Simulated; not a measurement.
# Ag2Ca2, PBEsol: a self-consistent calculation at fixed positions

Program: an electronic-structure code (development build), plane waves with its own PAW datasets. The cell matches entry 2310023 of the Crystallography Open Database, at 1.020 times its volume per atom.

## Input

Lengths are in Å, energies in eV and positions fractional. Keys for the starting density, mixing and convergence are left out.

```yaml
crystal:
  lattice:
    - [2.05348098, 5.77793178, 0.0]
    - [2.05348098, -5.77793178, 0.0]
    - [0.0, 0.0, -4.68072871]
  atoms:
    - { symbol: Ag, position: [0.425, 0.575, 0.0] }
    - { symbol: Ag, position: [0.575, 0.425, 0.5] }
    - { symbol: Ca, position: [0.165, 0.835, 0.0] }
    - { symbol: Ca, position: [0.835, 0.165, 0.5] }
kpoints:
  mp_grid: { grid: [5, 5, 4], shift: [0.0, 0.0, 0.5] }
magnetization:
  spin_polarized: false
scf:
  occupations: { method: fermi_dirac, width: 0.0379 }
  lower_state_search: "off"
hamiltonian:
  pseudopotentials: { kind: paw }
  xc: pbesol
basis:
  ecutwfc: 420
```

## Result

- Free energy: -18632.8279 eV per cell, -4658.2070 eV per atom (its zero depends on the PAW datasets)
- Energy extrapolated to zero smearing: -18632.8215 eV per cell
- Valence electrons: 58
- k-points at the start of the run: 18
- Spin: not polarised

Electrons near each atom are the smooth valence density's integral over a sphere (radii in Å: Ag 1.40, Ca 1.40). The spheres may overlap, only waves up to 11 Å⁻¹ are summed, and the values aren't ionic charges.

| Atom | Electrons |
|---|---|
| Ag 1 | 18.02 |
| Ag 2 | 18.02 |
| Ca 3 | 8.37 |
| Ca 4 | 8.37 |

Long-wave Fourier components of the smooth valence density, as its integral over the cell times exp(-iG·r), in electrons:

| h k l | d, Å | Re | Im |
|---|---|---|---|
| 1 -1 0 | 5.778 | 12.0 | 0.00 |
| 0 1 0 | 3.870 | -19.4 | 0.00 |
| 1 0 0 | 3.870 | -19.4 | 0.00 |
| 1 -1 1 | 3.637 | 0.00 | 11.9 |
| 1 -1 -1 | 3.637 | 0.00 | 11.9 |
| 0 1 1 | 2.982 | 0.00 | 20.9 |
| 0 1 -1 | 2.982 | 0.00 | 20.9 |
| 1 0 1 | 2.982 | 0.00 | -20.9 |
| 1 0 -1 | 2.982 | 0.00 | -20.9 |
| 2 -2 0 | 2.889 | -13.5 | 0.00 |
| 1 -2 0 | 2.810 | -14.2 | 0.00 |
| 2 -1 0 | 2.810 | -14.2 | 0.00 |
| 2 -2 1 | 2.458 | 0.00 | 27.9 |
| 2 -2 -1 | 2.458 | 0.00 | 27.9 |

This state isn't known to be the ground state.
